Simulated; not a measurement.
# B19SiW8, a composed functional: a self-consistent calculation at fixed positions

Program: an electronic-structure code (development build), plane waves with its own PAW datasets. The cell is a crystal's, with a point defect. It was generated, and needn't be a real material.

## Input

Lengths are in Å, energies in eV and positions fractional. Keys for the starting density, mixing and convergence are left out.

```yaml
crystal:
  lattice:
    - [3.083795, 5.352265, -0.027605]
    - [-2.988774, 5.297404, 0.005731]
    - [-0.054457, -1.789576, 7.126003]
  atoms:
    - { symbol: B, position: [0.110127, 0.07319, 0.551649] }
    - { symbol: B, position: [0.096577, 0.584085, 0.555946] }
    - { symbol: Si, position: [0.600366, 0.083794, 0.561536] }
    - { symbol: B, position: [0.599644, 0.594044, 0.565981] }
    - { symbol: B, position: [0.405982, 0.41061, 0.448911] }
    - { symbol: B, position: [0.400766, 0.899782, 0.447771] }
    - { symbol: B, position: [0.896711, 0.400235, 0.426486] }
    - { symbol: B, position: [0.912892, 0.896841, 0.443492] }
    - { symbol: B, position: [0.166173, 0.162436, 0.994414] }
    - { symbol: B, position: [0.154416, 0.674121, 0.992042] }
    - { symbol: B, position: [0.672631, 0.166003, 0.997895] }
    - { symbol: B, position: [0.658071, 0.66359, 0.995078] }
    - { symbol: B, position: [0.31972, 0.332784, 0.005947] }
    - { symbol: B, position: [0.340753, 0.824693, 0.003339] }
    - { symbol: B, position: [0.816718, 0.351342, 0.004033] }
    - { symbol: B, position: [0.841692, 0.824575, 0.005889] }
    - { symbol: B, position: [0.260023, 0.23606, 0.498674] }
    - { symbol: B, position: [0.245727, 0.752148, 0.493236] }
    - { symbol: B, position: [0.753096, 0.245786, 0.494872] }
    - { symbol: B, position: [0.76107, 0.736151, 0.499861] }
    - { symbol: W, position: [0.022924, 0.052796, 0.232652] }
    - { symbol: W, position: [0.0402, 0.533169, 0.224801] }
    - { symbol: W, position: [0.539843, 0.046989, 0.233718] }
    - { symbol: W, position: [0.539328, 0.536262, 0.231207] }
    - { symbol: W, position: [0.469016, 0.462086, 0.772486] }
    - { symbol: W, position: [0.447279, 0.975395, 0.774148] }
    - { symbol: W, position: [0.952078, 0.46879, 0.775634] }
    - { symbol: W, position: [0.963136, 0.960107, 0.778308] }
kpoints:
  mp_grid: { grid: [4, 4, 3], shift: [0.5, 0.0, 0.5] }
magnetization:
  spin_polarized: false
scf:
  occupations: { method: fermi_dirac }
  lower_state_search: "off"
hamiltonian:
  pseudopotentials: { kind: paw }
  xc: { exchange: { b88: 0.4, slater: 0.6 }, correlation: lyp }
basis:
  ecutwfc: 420
```

## Result

- Free energy: -84906.5538 eV per cell, -3032.3769 eV per atom (its zero depends on the PAW datasets)
- Energy extrapolated to zero smearing: -84906.4056 eV per cell
- Valence electrons: 173
- k-points at the start of the run: 24
- Spin: not polarised

Electrons near each atom are the smooth valence density's integral over a sphere (radii in Å: B 1.15, Si 1.40, W 1.40). The spheres may overlap, only waves up to 11 Å⁻¹ are summed, and the values aren't ionic charges.

| Atom | Electrons |
|---|---|
| B 1 | 3.76 |
| B 2 | 3.60 |
| Si 3 | 6.37 |
| B 4 | 3.63 |
| B 5 | 3.77 |
| B 6 | 3.83 |
| B 7 | 3.67 |
| B 8 | 3.79 |
| B 9 | 3.53 |
| B 10 | 3.57 |
| B 11 | 3.47 |
| B 12 | 3.66 |
| B 13 | 3.50 |
| B 14 | 3.53 |
| B 15 | 3.63 |
| B 16 | 3.55 |
| B 17 | 3.74 |
| B 18 | 3.73 |
| B 19 | 3.70 |
| B 20 | 3.76 |
| W 21 | 12.97 |
| W 22 | 12.93 |
| W 23 | 12.95 |
| W 24 | 12.94 |
| W 25 | 13.03 |
| W 26 | 13.03 |
| W 27 | 12.90 |
| W 28 | 13.01 |

Long-wave Fourier components of the smooth valence density, as its integral over the cell times exp(-iG·r), in electrons:

| h k l | d, Å | Re | Im |
|---|---|---|---|
| 0 0 1 | 7.122 | 4.23 | -0.14 |
| 1 0 0 | 5.268 | 0.03 | 1.43 |
| 0 1 0 | 5.200 | -0.31 | -1.82 |
| 1 1 0 | 5.161 | 0.73 | -0.25 |
| 1 1 -1 | 4.773 | -1.09 | 0.05 |
| 1 0 -1 | 4.537 | 0.21 | 1.01 |
| 0 1 -1 | 4.449 | 0.63 | -0.65 |
| 0 1 1 | 3.988 | -2.78 | 0.55 |
| 1 0 1 | 3.986 | 2.05 | -0.35 |
| 1 1 1 | 3.763 | 0.53 | -0.27 |
| 0 0 2 | 3.561 | -36.1 | 2.74 |
| 1 1 -2 | 3.339 | -1.11 | -0.96 |
| 1 0 -2 | 3.154 | 0.47 | -1.76 |
| 0 1 -2 | 3.108 | 0.28 | 0.94 |

This state isn't known to be the ground state.
